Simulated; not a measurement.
# ErRh3B2, r2SCAN: a self-consistent calculation at fixed positions

Program: an electronic-structure code (development build), plane waves with its own PAW datasets. The cell is strained, with displaced atoms. It was generated, and needn't be a real material.

## Input

Lengths are in Å, energies in eV and positions fractional. Keys for the starting density, mixing and convergence are left out.

```yaml
crystal:
  lattice:
    - [2.745303, 4.586337, -0.075791]
    - [2.579979, -4.490574, 0.094864]
    - [0.00778, 0.057474, -2.932015]
  atoms:
    - { symbol: Er, position: [0.979971, 0.995955, 0.045781] }
    - { symbol: Rh, position: [0.527633, 0.529711, 0.470328] }
    - { symbol: Rh, position: [0.520278, 0.013593, 0.522252] }
    - { symbol: Rh, position: [0.994162, 0.498572, 0.494131] }
    - { symbol: B, position: [0.341866, 0.672795, 0.017876] }
    - { symbol: B, position: [0.648279, 0.339949, 0.047103] }
kpoints:
  mp_grid: { grid: [4, 4, 6], shift: [0.0, 0.0, 0.5] }
magnetization:
  spin_polarized: false
scf:
  occupations: { method: fermi_dirac }
  lower_state_search: standard
hamiltonian:
  pseudopotentials: { kind: paw }
  xc: r2scan
basis:
  ecutwfc: 500
```

## Result

- Free energy: -31658.6060 eV per cell, -5276.4343 eV per atom (its zero depends on the PAW datasets)
- Energy extrapolated to zero smearing: -31658.4069 eV per cell
- Valence electrons: 79
- k-points at the start of the run: 48
- Spin: not polarised

Electrons near each atom are the smooth valence density's integral over a sphere (radii in Å: Er 1.40, Rh 1.40, B 1.15). The spheres may overlap, only waves up to 11 Å⁻¹ are summed, and the values aren't ionic charges.

| Atom | Electrons |
|---|---|
| Er 1 | 20.24 |
| Rh 2 | 17.22 |
| Rh 3 | 17.05 |
| Rh 4 | 16.87 |
| B 5 | 3.29 |
| B 6 | 3.62 |

Long-wave Fourier components of the smooth valence density, as its integral over the cell times exp(-iG·r), in electrons:

| h k l | d, Å | Re | Im |
|---|---|---|---|
| 1 0 0 | 4.665 | 1.89 | 6.89 |
| 1 -1 0 | 4.534 | 2.28 | 2.04 |
| 0 1 0 | 4.519 | 2.22 | 1.79 |
| 0 0 1 | 2.930 | -14.9 | -5.57 |
| 2 -1 0 | 2.670 | 5.47 | 2.58 |
| 1 1 0 | 2.661 | 5.29 | 0.25 |
| 1 -2 0 | 2.588 | 5.81 | -0.86 |
| 1 -1 1 | 2.505 | 20.5 | -5.10 |
| 1 0 1 | 2.502 | 20.3 | -4.77 |
| 0 1 -1 | 2.482 | 19.5 | -0.30 |
| 1 0 -1 | 2.461 | 18.5 | 1.72 |
| 0 1 1 | 2.436 | 19.9 | -0.56 |
| 1 -1 -1 | 2.419 | 19.6 | 6.78 |
| 2 0 0 | 2.332 | 35.0 | -1.35 |

This state isn't known to be the ground state.
